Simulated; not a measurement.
# Cu2F4, PBE with spin-orbit coupling: a self-consistent calculation at fixed positions

Program: an electronic-structure code (development build), plane waves with its own PAW datasets. The cell matches entry 9009094 of the Crystallography Open Database, at 1.006 times its volume per atom.

## Input

Lengths are in Å, energies in eV and positions fractional. Keys for the starting density, mixing and convergence are left out.

```yaml
crystal:
  lattice:
    - [4.599528, 0.0, 0.0]
    - [0.0, 4.549424, 0.0]
    - [-0.38642, 0.0, 3.304375]
  atoms:
    - { symbol: Cu, position: [0.0, 0.0, 0.0], spin: 1, spin_axis: [-0.11615, 0.0, 0.99323] }
    - { symbol: Cu, position: [0.5, 0.5, 0.5], spin: -1, spin_axis: [-0.11615, 0.0, 0.99323] }
    - { symbol: F, position: [0.3, 0.3, 0.044] }
    - { symbol: F, position: [0.2, 0.8, 0.456] }
    - { symbol: F, position: [0.7, 0.7, 0.956] }
    - { symbol: F, position: [0.8, 0.2, 0.544] }
kpoints:
  mp_grid: { grid: [4, 4, 5], shift: [0.5, 0.0, 0.5] }
magnetization:
  noncollinear: true
  spin_orbit: true
scf:
  occupations: { method: fermi_dirac }
hamiltonian:
  pseudopotentials: { kind: paw_fr }
  xc: pbe
total_charge: 1
basis:
  ecutwfc: 420
```

## Result

- Free energy: -16487.9973 eV per cell, -2747.9995 eV per atom (its zero depends on the PAW datasets)
- Energy extrapolated to zero smearing: -16487.9387 eV per cell
- Valence electrons: 65
- k-points at the start of the run: 30
- Spin: spinor wavefunctions
- Total spin moment of the cell: about (0.0, 0.0, 0.0) μB

Electrons near each atom are the smooth valence density's integral over a sphere (radii in Å: Cu 1.40, F 0.96). The spheres may overlap, only waves up to 11 Å⁻¹ are summed, and the values aren't ionic charges. The spin moments are the program's own, under a smooth weight round each atom that overlaps its neighbours', so an atom can show some of a neighbour's spin and they needn't add up to the total.

| Atom | Electrons | Spin moment (x, y, z), μB |
|---|---|---|
| Cu 1 | 18.60 | 0.57, 0.01, 0.46 |
| Cu 2 | 18.60 | -0.57, 0.01, -0.46 |
| F 3 | 6.63 | -0.04, 0.00, -0.03 |
| F 4 | 6.63 | 0.04, 0.00, 0.03 |
| F 5 | 6.63 | -0.04, 0.00, -0.03 |
| F 6 | 6.63 | 0.04, 0.00, 0.03 |

Long-wave Fourier components of the smooth valence density, as its integral over the cell times exp(-iG·r), in electrons:

| h k l | d, Å | Re | Im |
|---|---|---|---|
| 1 1 0 | 3.224 | 31.4 | 0.00 |
| 1 -1 0 | 3.224 | 31.4 | 0.00 |
| 1 0 -1 | 2.838 | 27.1 | 0.00 |
| 0 1 1 | 2.674 | 21.1 | 0.00 |
| 0 1 -1 | 2.674 | 21.1 | 0.00 |
| 1 0 1 | 2.541 | 15.5 | 0.00 |
| 1 1 -1 | 2.408 | -17.8 | 0.00 |
| 1 -1 -1 | 2.408 | 17.8 | 0.00 |
| 2 0 0 | 2.284 | 10.4 | 0.00 |
| 0 2 0 | 2.275 | 10.4 | 0.00 |
| 1 1 1 | 2.218 | -13.8 | 0.00 |
| 1 -1 1 | 2.218 | 13.8 | 0.00 |
| 2 1 0 | 2.041 | 9.06 | 0.00 |
| 2 -1 0 | 2.041 | -9.06 | 0.00 |

This state isn't known to be the ground state.
